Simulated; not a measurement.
# CuCoP2O7, PBE: a self-consistent calculation at fixed positions

Program: an electronic-structure code (development build), plane waves with its own PAW datasets. The cell is strained, with displaced atoms. It was generated, and needn't be a real material.

## Input

Lengths are in Å, energies in eV and positions fractional. Keys for the starting density, mixing and convergence are left out.

```yaml
crystal:
  lattice:
    - [1.868828, -4.180541, -0.120869]
    - [2.586193, 2.100152, 4.139392]
    - [-2.616104, -1.881844, 4.063179]
  atoms:
    - { symbol: Cu, position: [0.752539, 0.93917, 0.496904] }
    - { symbol: Co, position: [0.744012, 0.297702, 0.903859] }
    - { symbol: P, position: [0.30895, 0.419685, 0.424477] }
    - { symbol: P, position: [0.142673, 0.803532, 0.030639] }
    - { symbol: O, position: [0.043291, 0.270019, 0.572865] }
    - { symbol: O, position: [0.466044, 0.278038, 0.257552] }
    - { symbol: O, position: [0.527254, 0.554487, 0.573358] }
    - { symbol: O, position: [0.232863, 0.534593, 0.126845] }
    - { symbol: O, position: [0.424788, 0.993074, 0.860384] }
    - { symbol: O, position: [0.99821, 0.642502, 0.862065] }
    - { symbol: O, position: [0.981094, 0.992352, 0.15599] }
kpoints:
  mp_grid: { grid: [4, 4, 4], shift: [0.0, 0.0, 0.0] }
magnetization:
  spin_polarized: false
scf:
  occupations: { method: fermi_dirac }
  lower_state_search: "off"
hamiltonian:
  pseudopotentials: { kind: paw }
  xc: pbe
basis:
  ecutwfc: 420
```

## Result

- Free energy: -17228.0604 eV per cell, -1566.1873 eV per atom (its zero depends on the PAW datasets)
- Energy extrapolated to zero smearing: -17227.9159 eV per cell
- Valence electrons: 88
- k-points at the start of the run: 36
- Spin: not polarised

Electrons near each atom are the smooth valence density's integral over a sphere (radii in Å: Cu 1.40, Co 1.39, P 1.39, O 0.95). The spheres may overlap, only waves up to 11 Å⁻¹ are summed, and the values aren't ionic charges.

| Atom | Electrons |
|---|---|
| Cu 1 | 18.47 |
| Co 2 | 16.40 |
| P 3 | 10.87 |
| P 4 | 9.95 |
| O 5 | 6.08 |
| O 6 | 5.96 |
| O 7 | 5.89 |
| O 8 | 6.07 |
| O 9 | 5.87 |
| O 10 | 5.98 |
| O 11 | 5.84 |

Long-wave Fourier components of the smooth valence density, as its integral over the cell times exp(-iG·r), in electrons:

| h k l | d, Å | Re | Im |
|---|---|---|---|
| 0 1 0 | 5.064 | 5.01 | -9.52 |
| 0 0 1 | 4.999 | -0.61 | 5.43 |
| 1 0 0 | 4.452 | 1.46 | 17.5 |
| 0 1 1 | 4.097 | -8.33 | -9.15 |
| 1 -1 0 | 3.763 | -2.83 | 9.65 |
| 1 0 1 | 3.607 | -5.51 | -7.76 |
| 0 1 -1 | 3.187 | -11.5 | -4.40 |
| 1 0 -1 | 3.100 | 14.2 | -8.41 |
| 1 -1 -1 | 3.089 | -28.9 | -9.33 |
| 1 1 0 | 3.039 | 8.18 | 17.0 |
| 1 1 1 | 2.945 | 25.9 | -8.42 |
| 1 -1 1 | 2.930 | -20.7 | -37.7 |
| 0 2 0 | 2.532 | 6.04 | 12.2 |
| 0 2 1 | 2.523 | -10.2 | -11.9 |

This state isn't known to be the ground state.
